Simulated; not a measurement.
# Cl4Ag2Mn2, PBE with spin-orbit coupling: a self-consistent calculation at fixed positions

Program: an electronic-structure code (development build), plane waves with its own PAW datasets. The cell is a known structure type with other elements put in, at an estimated volume. It was generated, and needn't be a real material.

## Input

Lengths are in Å, energies in eV and positions fractional. Keys for the starting density, mixing and convergence are left out.

```yaml
crystal:
  lattice:
    - [0.0, 6.23692276, 0.0]
    - [3.60089047, 0.0, 0.0]
    - [0.0, -2.07897091, 7.43564395]
  atoms:
    - { symbol: Cl, position: [0.125, 0.0, 0.375] }
    - { symbol: Cl, position: [0.625, 0.5, 0.375] }
    - { symbol: Cl, position: [0.375, 0.5, 0.625] }
    - { symbol: Cl, position: [0.875, 0.0, 0.625] }
    - { symbol: Ag, position: [0.0, 0.0, 0.0] }
    - { symbol: Ag, position: [0.5, 0.5, 0.0] }
    - { symbol: Mn, position: [0.0, 0.5, 0.5], spin: 4.5, spin_axis: [0.0, -0.26927, 0.96307] }
    - { symbol: Mn, position: [0.5, 0.0, 0.5], spin: -4.5, spin_axis: [0.0, -0.26927, 0.96307] }
kpoints:
  mp_grid: { grid: [3, 5, 3], shift: [0.0, 0.0, 0.5] }
magnetization:
  noncollinear: true
  spin_orbit: true
scf:
  occupations: { method: fermi_dirac }
hamiltonian:
  pseudopotentials: { kind: paw_fr }
  xc: pbe
basis:
  ecutwfc: 420
```

## Result

- Free energy: -27301.1665 eV per cell, -3412.6458 eV per atom (its zero depends on the PAW datasets)
- Energy extrapolated to zero smearing: -27301.1091 eV per cell
- Valence electrons: 96
- k-points at the start of the run: 15
- Spin: spinor wavefunctions
- Total spin moment of the cell: about (0.0, 0.0, 0.0) μB

Electrons near each atom are the smooth valence density's integral over a sphere (radii in Å: Cl 1.28, Ag 1.40, Mn 1.40). The spheres may overlap, only waves up to 11 Å⁻¹ are summed, and the values aren't ionic charges. The spin moments are the program's own, under a smooth weight round each atom that overlaps its neighbours', so an atom can show some of a neighbour's spin and they needn't add up to the total.

| Atom | Electrons | Spin moment (x, y, z), μB |
|---|---|---|
| Cl 1 | 6.50 | 0.00, -0.06, 0.05 |
| Cl 2 | 6.50 | 0.00, 0.06, -0.05 |
| Cl 3 | 6.50 | 0.00, 0.06, -0.05 |
| Cl 4 | 6.50 | 0.00, -0.06, 0.05 |
| Ag 5 | 17.81 | 0.00, 0.00, 0.00 |
| Ag 6 | 17.81 | 0.00, 0.00, 0.00 |
| Mn 7 | 14.89 | 0.00, -2.61, 2.48 |
| Mn 8 | 14.89 | 0.00, 2.61, -2.48 |

Long-wave Fourier components of the smooth valence density, as its integral over the cell times exp(-iG·r), in electrons:

| h k l | d, Å | Re | Im |
|---|---|---|---|
| 0 0 1 | 7.436 | -10.1 | 0.00 |
| 0 0 2 | 3.718 | 52.1 | 0.00 |
| 1 1 0 | 3.088 | 15.0 | 0.00 |
| 1 -1 0 | 3.088 | 15.0 | 0.00 |
| 2 0 -1 | 3.088 | 15.0 | 0.00 |
| 1 1 -1 | 3.003 | 46.1 | 0.00 |
| 1 -1 -1 | 3.003 | 46.1 | 0.00 |
| 2 0 0 | 3.003 | 46.0 | 0.00 |
| 1 1 1 | 2.722 | 30.9 | 0.00 |
| 1 -1 1 | 2.722 | 30.9 | 0.00 |
| 2 0 -2 | 2.722 | 30.9 | 0.00 |
| 2 0 1 | 2.556 | -4.10 | 0.00 |
| 1 1 -2 | 2.556 | -4.17 | 0.00 |
| 1 -1 -2 | 2.556 | -4.17 | 0.00 |

This state isn't known to be the ground state.
